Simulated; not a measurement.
# S4Cu2Cr2, r2SCAN: a self-consistent calculation at fixed positions

Program: an electronic-structure code (development build), plane waves with its own PAW datasets. The cell matches entry 1525528 of the Crystallography Open Database, at 0.969 times its volume per atom.

## Input

Lengths are in Å, energies in eV and positions fractional. Keys for the starting density, mixing and convergence are left out.

```yaml
crystal:
  lattice:
    - [3.44556978, 1.98930694, 12.32700583]
    - [-1.72278489, 0.99465347, 6.16350291]
    - [0.0, -1.98929704, 6.16350291]
  atoms:
    - { symbol: S, position: [0.3675, 0.735, 0.735] }
    - { symbol: S, position: [0.8675, 0.735, 0.735] }
    - { symbol: S, position: [0.12895, 0.2579, 0.2579] }
    - { symbol: S, position: [0.62895, 0.2579, 0.2579] }
    - { symbol: Cu, position: [0.42585, 0.8517, 0.8517] }
    - { symbol: Cu, position: [0.92585, 0.8517, 0.8517] }
    - { symbol: Cr, position: [0.0, 0.0, 0.0] }
    - { symbol: Cr, position: [0.5, 0.0, 0.0] }
kpoints:
  mp_grid: { grid: [3, 6, 6], shift: [0.0, 0.0, 0.0] }
magnetization:
  spin_polarized: true
scf:
  occupations: { method: tetrahedron }
hamiltonian:
  pseudopotentials: { kind: paw }
  xc: r2scan
basis:
  ecutwfc: 500
```

## Result

- Free energy: -23657.2058 eV per cell, -2957.1507 eV per atom (its zero depends on the PAW datasets)
- Valence electrons: 90
- k-points at the start of the run: 34
- Spin: collinear
- Total spin moment of the cell: about 6.0 μB

Electrons near each atom are the smooth valence density's integral over a sphere (radii in Å: S 1.32, Cu 1.40, Cr 1.40). The spheres may overlap, only waves up to 11 Å⁻¹ are summed, and the values aren't ionic charges. The spin moments are the program's own, from other spheres that don't overlap.

| Atom | Electrons | Spin moment, μB |
|---|---|---|
| S 1 | 5.61 | -0.06 |
| S 2 | 5.61 | -0.06 |
| S 3 | 5.61 | -0.01 |
| S 4 | 5.61 | -0.01 |
| Cu 5 | 18.70 | 0.01 |
| Cu 6 | 18.70 | 0.01 |
| Cr 7 | 13.48 | 2.70 |
| Cr 8 | 13.48 | 2.70 |

Long-wave Fourier components of the smooth valence density, as its integral over the cell times exp(-iG·r), in electrons:

| h k l | d, Å | Re | Im |
|---|---|---|---|
| 2 1 1 | 6.163 | -4.07 | 12.2 |
| 4 2 2 | 3.082 | 31.8 | -20.2 |
| 2 0 0 | 2.946 | 35.0 | 23.2 |
| 0 0 1 | 2.946 | 35.0 | 23.2 |
| 0 1 0 | 2.946 | 35.0 | 23.2 |
| 2 1 0 | 2.840 | 0.36 | 26.8 |
| 2 0 1 | 2.840 | 0.36 | 26.8 |
| 0 1 1 | 2.840 | 0.36 | 26.8 |
| 4 1 1 | 2.507 | 1.08 | -14.1 |
| 2 1 2 | 2.507 | 1.08 | -14.1 |
| 2 2 1 | 2.507 | 1.08 | -14.1 |
| 4 2 1 | 2.322 | 11.9 | -25.6 |
| 4 1 2 | 2.322 | 11.9 | -25.6 |
| 2 2 2 | 2.322 | 11.9 | -25.6 |

This state isn't known to be the ground state.
